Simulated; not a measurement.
# Co4H4Al2, r2SCAN: a self-consistent calculation at fixed positions

Program: an electronic-structure code (development build), plane waves with its own PAW datasets. The cell is a known structure type with other elements put in, at an estimated volume. It was generated, and needn't be a real material.

## Input

Lengths are in Å, energies in eV and positions fractional. Keys for the starting density, mixing and convergence are left out.

```yaml
crystal:
  lattice:
    - [3.758993, 2.197415, 0.0]
    - [3.758993, -2.197415, 0.0]
    - [1.459226, 0.0, -5.900887]
  atoms:
    - { symbol: Co, position: [0.28106, 0.99858, 0.99405] }
    - { symbol: Co, position: [0.00142, 0.71894, 0.50595] }
    - { symbol: Co, position: [0.71894, 0.00142, 0.00595] }
    - { symbol: Co, position: [0.99858, 0.28106, 0.49405] }
    - { symbol: H, position: [0.50019, 0.20831, 0.64571] }
    - { symbol: H, position: [0.79169, 0.49981, 0.85429] }
    - { symbol: H, position: [0.49981, 0.79169, 0.35429] }
    - { symbol: H, position: [0.20831, 0.50019, 0.14571] }
    - { symbol: Al, position: [0.1252, 0.8748, 0.75] }
    - { symbol: Al, position: [0.8748, 0.1252, 0.25] }
kpoints:
  mp_grid: { grid: [5, 5, 3], shift: [0.5, 0.5, 0.0] }
magnetization:
  spin_polarized: false
scf:
  occupations: { method: methfessel_paxton, width: 0.0882 }
  lower_state_search: "off"
hamiltonian:
  pseudopotentials: { kind: paw }
  xc: r2scan
basis:
  ecutwfc: 500
```

## Result

- Free energy: -21654.6463 eV per cell, -2165.4646 eV per atom (its zero depends on the PAW datasets)
- Energy extrapolated to zero smearing: -21654.6453 eV per cell
- Valence electrons: 78
- k-points at the start of the run: 24
- Spin: not polarised

Electrons near each atom are the smooth valence density's integral over a sphere (radii in Å: Co 1.39, H 0.66, Al 1.40). The spheres may overlap, only waves up to 11 Å⁻¹ are summed, and the values aren't ionic charges.

| Atom | Electrons |
|---|---|
| Co 1 | 17.54 |
| Co 2 | 17.54 |
| Co 3 | 17.54 |
| Co 4 | 17.54 |
| H 5 | 0.51 |
| H 6 | 0.51 |
| H 7 | 0.51 |
| H 8 | 0.51 |
| Al 9 | 3.76 |
| Al 10 | 3.76 |

Long-wave Fourier components of the smooth valence density, as its integral over the cell times exp(-iG·r), in electrons:

| h k l | d, Å | Re | Im |
|---|---|---|---|
| 0 1 0 | 3.765 | 23.2 | 0.00 |
| 1 0 0 | 3.765 | 23.2 | 0.00 |
| 1 1 0 | 3.649 | -8.74 | 0.00 |
| 0 1 1 | 3.369 | 29.7 | 0.00 |
| 1 0 1 | 3.369 | -29.7 | 0.00 |
| 0 1 -1 | 3.009 | 30.0 | 0.00 |
| 1 0 -1 | 3.009 | -30.0 | 0.00 |
| 0 0 2 | 2.950 | 48.5 | 0.00 |
| 1 1 2 | 2.623 | -3.07 | 0.00 |
| 0 1 2 | 2.476 | 18.8 | 0.00 |
| 1 0 2 | 2.476 | 18.8 | 0.00 |
| 1 -1 0 | 2.197 | -8.60 | 0.00 |
| 0 1 -2 | 2.194 | 16.3 | 0.00 |
| 1 0 -2 | 2.194 | 16.3 | 0.00 |

This state isn't known to be the ground state.
